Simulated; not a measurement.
# P2Cu2Th, PBE: a self-consistent calculation at fixed positions

Program: an electronic-structure code (development build), plane waves with its own PAW datasets. The cell is strained, with displaced atoms. It was generated, and needn't be a real material.

## Input

Lengths are in Å, energies in eV and positions fractional. Keys for the starting density, mixing and convergence are left out.

```yaml
crystal:
  lattice:
    - [1.992798, 3.535501, 0.040376]
    - [-2.011084, 3.546059, -0.019234]
    - [0.095733, 0.019603, 6.423172]
  atoms:
    - { symbol: P, position: [0.325932, 0.363737, 0.248291] }
    - { symbol: P, position: [0.662995, 0.716053, 0.745008] }
    - { symbol: Cu, position: [0.337001, 0.369407, 0.647815] }
    - { symbol: Cu, position: [0.570783, 0.70019, 0.374895] }
    - { symbol: Th, position: [0.021587, 0.999465, 0.019048] }
kpoints:
  mp_grid: { grid: [5, 5, 3], shift: [0.5, 0.0, 0.0] }
magnetization:
  spin_polarized: false
scf:
  occupations: { method: fermi_dirac }
  lower_state_search: "off"
hamiltonian:
  pseudopotentials: { kind: paw }
  xc: pbe
basis:
  ecutwfc: 420
```

## Result

- Free energy: -27998.8467 eV per cell, -5599.7693 eV per atom (its zero depends on the PAW datasets)
- Energy extrapolated to zero smearing: -27998.8450 eV per cell
- Valence electrons: 60
- k-points at the start of the run: 38
- Spin: not polarised

Electrons near each atom are the smooth valence density's integral over a sphere (radii in Å: P 1.39, Cu 1.40, Th 1.40). The spheres may overlap, only waves up to 11 Å⁻¹ are summed, and the values aren't ionic charges.

| Atom | Electrons |
|---|---|
| P 1 | 4.92 |
| P 2 | 4.77 |
| Cu 3 | 18.60 |
| Cu 4 | 18.67 |
| Th 5 | 8.64 |

Long-wave Fourier components of the smooth valence density, as its integral over the cell times exp(-iG·r), in electrons:

| h k l | d, Å | Re | Im |
|---|---|---|---|
| 0 0 1 | 6.421 | -14.2 | 0.58 |
| 1 1 0 | 3.541 | -3.82 | -0.51 |
| 0 1 0 | 3.493 | -12.4 | 3.98 |
| 1 0 0 | 3.477 | -19.4 | -7.36 |
| 0 0 2 | 3.211 | -4.19 | -0.65 |
| 1 1 1 | 3.109 | -10.9 | -1.65 |
| 0 1 -1 | 3.098 | -2.00 | 0.95 |
| 1 0 1 | 3.095 | 29.1 | 5.10 |
| 1 1 -1 | 3.092 | 26.4 | 4.40 |
| 0 1 1 | 3.039 | 28.2 | -7.89 |
| 1 0 -1 | 3.021 | 6.43 | -0.27 |
| 1 0 2 | 2.393 | -11.3 | -2.82 |
| 0 1 -2 | 2.391 | 26.8 | -1.57 |
| 1 1 2 | 2.386 | 28.7 | -2.82 |

This state isn't known to be the ground state.
